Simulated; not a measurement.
# Fe6Ge6Mg, PBE: a self-consistent calculation at fixed positions

Program: an electronic-structure code (development build), plane waves with its own PAW datasets. The cell matches entry 1535623 of the Crystallography Open Database, at 1.001 times its volume per atom.

## Input

Lengths are in Å, energies in eV and positions fractional. Keys for the starting density, mixing and convergence are left out.

```yaml
crystal:
  lattice:
    - [2.534127, 4.389237, 0.0]
    - [-2.534127, 4.389237, 0.0]
    - [0.0, 0.0, 8.046993]
  atoms:
    - { symbol: Fe, position: [0.5, 0.5, 0.2496] }
    - { symbol: Fe, position: [0.5, 0.0, 0.2496] }
    - { symbol: Fe, position: [0.0, 0.5, 0.2496] }
    - { symbol: Fe, position: [0.0, 0.5, 0.7504] }
    - { symbol: Fe, position: [0.5, 0.0, 0.7504] }
    - { symbol: Fe, position: [0.5, 0.5, 0.7504] }
    - { symbol: Ge, position: [0.3333, 0.3334, 0.0] }
    - { symbol: Ge, position: [0.6666, 0.6667, 0.0] }
    - { symbol: Mg, position: [0.0, 0.0, 0.0] }
    - { symbol: Ge, position: [0.0, 0.0, 0.3408] }
    - { symbol: Ge, position: [0.0, 0.0, 0.6592] }
    - { symbol: Ge, position: [0.3333, 0.3334, 0.5] }
    - { symbol: Ge, position: [0.6666, 0.6667, 0.5] }
kpoints:
  mp_grid: { grid: [4, 4, 3], shift: [0.0, 0.0, 0.5] }
magnetization:
  spin_polarized: false
scf:
  occupations: { method: fermi_dirac }
  lower_state_search: "off"
hamiltonian:
  pseudopotentials: { kind: paw }
  xc: pbe
basis:
  ecutwfc: 420
```

## Result

- Free energy: -54577.4012 eV per cell, -4198.2616 eV per atom (its zero depends on the PAW datasets)
- Energy extrapolated to zero smearing: -54577.0279 eV per cell
- Valence electrons: 190
- k-points at the start of the run: 14
- Spin: not polarised

Electrons near each atom are the smooth valence density's integral over a sphere (radii in Å: Fe 1.40, Ge 1.40, Mg 1.40). The spheres may overlap, only waves up to 11 Å⁻¹ are summed, and the values aren't ionic charges.

| Atom | Electrons |
|---|---|
| Fe 1 | 16.10 |
| Fe 2 | 16.10 |
| Fe 3 | 16.10 |
| Fe 4 | 16.10 |
| Fe 5 | 16.10 |
| Fe 6 | 16.10 |
| Ge 7 | 13.30 |
| Ge 8 | 13.30 |
| Mg 9 | 8.93 |
| Ge 10 | 13.08 |
| Ge 11 | 13.08 |
| Ge 12 | 13.26 |
| Ge 13 | 13.26 |

Long-wave Fourier components of the smooth valence density, as its integral over the cell times exp(-iG·r), in electrons:

| h k l | d, Å | Re | Im |
|---|---|---|---|
| 0 0 1 | 8.047 | -4.62 | 0.00 |
| 1 1 0 | 4.389 | -18.9 | 0.00 |
| 0 1 0 | 4.389 | -18.9 | 0.01 |
| 1 0 0 | 4.389 | -18.9 | -0.01 |
| 0 0 2 | 4.024 | -35.8 | 0.00 |
| 1 1 1 | 3.853 | -4.09 | 0.00 |
| 1 1 -1 | 3.853 | -4.09 | 0.00 |
| 0 1 1 | 3.853 | -4.09 | 0.00 |
| 0 1 -1 | 3.853 | -4.09 | 0.00 |
| 1 0 1 | 3.853 | -4.09 | 0.00 |
| 1 0 -1 | 3.853 | -4.09 | 0.00 |
| 1 1 2 | 2.966 | 2.65 | 0.00 |
| 1 1 -2 | 2.966 | 2.65 | 0.00 |
| 0 1 2 | 2.966 | 2.64 | 0.01 |

This state isn't known to be the ground state.
